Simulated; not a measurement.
# Ga14Cs2, PBE: a self-consistent calculation at fixed positions

Program: an electronic-structure code (development build), plane waves with its own PAW datasets. The cell is strained, with displaced atoms. It was generated, and needn't be a real material.

## Input

Lengths are in Å, energies in eV and positions fractional. Keys for the starting density, mixing and convergence are left out.

```yaml
crystal:
  lattice:
    - [6.79088, 0.119323, 0.028837]
    - [-3.292104, 5.845326, 0.121204]
    - [-3.318821, 2.137698, 9.774714]
  atoms:
    - { symbol: Ga, position: [0.470954, 0.525776, 0.416648] }
    - { symbol: Ga, position: [0.539342, 0.474992, 0.622057] }
    - { symbol: Ga, position: [0.208088, 0.719159, 0.251888] }
    - { symbol: Ga, position: [0.192435, 0.210195, 0.216173] }
    - { symbol: Ga, position: [0.816759, 0.786778, 0.259957] }
    - { symbol: Ga, position: [0.772308, 0.199604, 0.795381] }
    - { symbol: Ga, position: [0.209698, 0.266604, 0.75689] }
    - { symbol: Ga, position: [0.802917, 0.765263, 0.762112] }
    - { symbol: Ga, position: [0.825645, 0.16018, 0.050833] }
    - { symbol: Ga, position: [0.753596, 0.53168, 0.034973] }
    - { symbol: Ga, position: [0.446382, 0.221727, 0.060171] }
    - { symbol: Ga, position: [0.185561, 0.859159, 0.919368] }
    - { symbol: Ga, position: [0.582364, 0.812996, 0.955523] }
    - { symbol: Ga, position: [0.168762, 0.453387, 0.938632] }
    - { symbol: Cs, position: [0.771723, 0.195513, 0.406718] }
    - { symbol: Cs, position: [0.162076, 0.780109, 0.597438] }
kpoints:
  mp_grid: { grid: [3, 3, 2], shift: [0.5, 0.0, 0.0] }
magnetization:
  spin_polarized: false
scf:
  occupations: { method: fermi_dirac }
  lower_state_search: "off"
hamiltonian:
  pseudopotentials: { kind: paw }
  xc: pbe
basis:
  ecutwfc: 420
```

## Result

- Free energy: -64301.6750 eV per cell, -4018.8547 eV per atom (its zero depends on the PAW datasets)
- Energy extrapolated to zero smearing: -64301.5896 eV per cell
- Valence electrons: 200
- k-points at the start of the run: 10
- Spin: not polarised

Electrons near each atom are the smooth valence density's integral over a sphere (radii in Å: Ga 1.40, Cs 1.40). The spheres may overlap, only waves up to 11 Å⁻¹ are summed, and the values aren't ionic charges.

| Atom | Electrons |
|---|---|
| Ga 1 | 12.29 |
| Ga 2 | 12.41 |
| Ga 3 | 11.74 |
| Ga 4 | 11.90 |
| Ga 5 | 11.83 |
| Ga 6 | 11.95 |
| Ga 7 | 11.91 |
| Ga 8 | 11.95 |
| Ga 9 | 12.22 |
| Ga 10 | 12.22 |
| Ga 11 | 12.16 |
| Ga 12 | 11.99 |
| Ga 13 | 12.13 |
| Ga 14 | 12.06 |
| Cs 15 | 6.71 |
| Cs 16 | 6.71 |

Long-wave Fourier components of the smooth valence density, as its integral over the cell times exp(-iG·r), in electrons:

| h k l | d, Å | Re | Im |
|---|---|---|---|
| 0 0 1 | 9.736 | 43.8 | 5.27 |
| 1 0 0 | 5.887 | -3.50 | 4.45 |
| 0 1 0 | 5.730 | -15.1 | -1.87 |
| 1 -1 -1 | 5.704 | -11.0 | 2.10 |
| 0 1 1 | 5.558 | 18.7 | -11.1 |
| 1 0 -1 | 5.472 | 17.2 | 4.33 |
| 1 -1 0 | 5.358 | 25.7 | 2.38 |
| 0 0 2 | 4.868 | -3.38 | 8.15 |
| 1 0 1 | 4.693 | 3.52 | 3.55 |
| 1 -1 -2 | 4.577 | 1.87 | 11.3 |
| 0 1 -1 | 4.488 | 8.32 | -6.37 |
| 0 1 2 | 4.250 | -30.8 | -0.83 |
| 1 0 -2 | 4.115 | -31.3 | 1.77 |
| 1 -1 1 | 4.081 | -20.6 | 3.37 |

This state isn't known to be the ground state.
